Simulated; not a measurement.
# TbSi2Cu2, LDA: a self-consistent calculation at fixed positions

Program: an electronic-structure code (development build), plane waves with its own PAW datasets. The cell is a known structure type with other elements put in, at an estimated volume. It was generated, and needn't be a real material.

## Input

Lengths are in Å, energies in eV and positions fractional. Keys for the starting density, mixing and convergence are left out.

```yaml
crystal:
  lattice:
    - [0.0, 4.12103743, 0.0]
    - [4.12103743, 0.0, 0.0]
    - [2.06051921, 2.06051921, -4.70984273]
  atoms:
    - { symbol: Tb, position: [0.0, 0.0, 0.0] }
    - { symbol: Si, position: [0.375, 0.375, 0.25] }
    - { symbol: Si, position: [0.625, 0.625, 0.75] }
    - { symbol: Cu, position: [0.75, 0.25, 0.5] }
    - { symbol: Cu, position: [0.25, 0.75, 0.5] }
kpoints:
  mp_grid: { grid: [5, 5, 4], shift: [0.0, 0.0, 0.0] }
magnetization:
  spin_polarized: false
scf:
  occupations: { method: fermi_dirac }
  lower_state_search: "off"
hamiltonian:
  pseudopotentials: { kind: paw }
  xc: lda
basis:
  ecutwfc: 420
```

## Result

- Free energy: -24060.7503 eV per cell, -4812.1501 eV per atom (its zero depends on the PAW datasets)
- Energy extrapolated to zero smearing: -24060.3327 eV per cell
- Valence electrons: 65
- k-points at the start of the run: 33
- Spin: not polarised

Electrons near each atom are the smooth valence density's integral over a sphere (radii in Å: Tb 1.40, Si 1.40, Cu 1.40). The spheres may overlap, only waves up to 11 Å⁻¹ are summed, and the values aren't ionic charges.

| Atom | Electrons |
|---|---|
| Tb 1 | 16.92 |
| Si 2 | 3.55 |
| Si 3 | 3.55 |
| Cu 4 | 18.84 |
| Cu 5 | 18.84 |

Long-wave Fourier components of the smooth valence density, as its integral over the cell times exp(-iG·r), in electrons:

| h k l | d, Å | Re | Im |
|---|---|---|---|
| 0 0 1 | 4.710 | -18.6 | 0.00 |
| 0 1 0 | 3.776 | 11.0 | 0.00 |
| 1 0 0 | 3.776 | 11.0 | 0.00 |
| 0 1 1 | 3.776 | 11.0 | 0.00 |
| 1 0 1 | 3.776 | 11.0 | 0.00 |
| 1 1 1 | 2.914 | -15.4 | 0.00 |
| 1 -1 0 | 2.914 | -15.4 | 0.00 |
| 0 1 -1 | 2.498 | 10.7 | 0.00 |
| 1 0 -1 | 2.498 | 10.7 | 0.00 |
| 0 1 2 | 2.498 | 10.7 | 0.00 |
| 1 0 2 | 2.498 | 10.7 | 0.00 |
| 1 1 0 | 2.478 | 36.1 | 0.00 |
| 1 1 2 | 2.478 | 36.1 | 0.00 |
| 1 -1 1 | 2.478 | 36.1 | 0.00 |

This state isn't known to be the ground state.
